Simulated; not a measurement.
# ErTe, ωPBEh: a self-consistent calculation at fixed positions

Program: an electronic-structure code (development build), plane waves with its own PAW datasets. The cell is a known structure type with other elements put in, at an estimated volume. It was generated, and needn't be a real material.

## Input

Lengths are in Å, energies in eV and positions fractional. Keys for the starting density, mixing and convergence are left out.

```yaml
crystal:
  lattice:
    - [0.0, 3.066466, 3.066466]
    - [3.066466, 0.0, 3.066466]
    - [3.066466, 3.066466, 0.0]
  atoms:
    - { symbol: Er, position: [0.0, 0.0, 0.0] }
    - { symbol: Te, position: [0.5, 0.5, 0.5] }
kpoints:
  mp_grid: { grid: [3, 3, 3], shift: [0, 0, 0] }
magnetization:
  spin_polarized: false
scf:
  occupations: { method: cold, width: 0.1004 }
hamiltonian:
  pseudopotentials: { kind: paw }
  xc: wpbeh
basis:
  ecutwfc: 420
```

## Result

The hybrid ran on the mesh above. Its free energy and density were then corrected to a 5×5×5 mesh, by adding the change that a PBE run showed between the two meshes.

- Free energy: -19060.3421 eV per cell, -9530.1710 eV per atom (its zero depends on the PAW datasets)
- Valence electrons: 38
- Spin: not polarised

Electrons near each atom are the smooth valence density's integral over a sphere (radii in Å: Er 1.40, Te 1.40). The spheres may overlap, only waves up to 11 Å⁻¹ are summed, and the values aren't ionic charges.

| Atom | Electrons |
|---|---|
| Er 1 | 20.10 |
| Te 2 | 14.36 |

Long-wave Fourier components of the smooth valence density, as its integral over the cell times exp(-iG·r), in electrons:

| h k l | d, Å | Re | Im |
|---|---|---|---|
| 0 1 0 | 3.541 | 5.29 | 0.00 |
| 1 0 0 | 3.541 | 5.30 | 0.00 |
| 0 0 1 | 3.541 | 5.30 | 0.00 |
| 1 1 1 | 3.541 | 5.29 | 0.00 |
| 0 1 1 | 3.067 | 24.5 | 0.00 |
| 1 0 1 | 3.067 | 24.5 | 0.00 |
| 1 1 0 | 3.067 | 24.5 | 0.00 |
| 0 1 -1 | 2.168 | 17.9 | 0.00 |
| 1 0 -1 | 2.168 | 17.9 | 0.00 |
| 1 -1 0 | 2.168 | 17.9 | 0.00 |
| 1 2 1 | 2.168 | 18.0 | 0.00 |
| 2 1 1 | 2.168 | 17.9 | 0.00 |
| 1 1 2 | 2.168 | 17.9 | 0.00 |
| 0 1 2 | 1.849 | 4.16 | 0.00 |

This state isn't known to be the ground state.
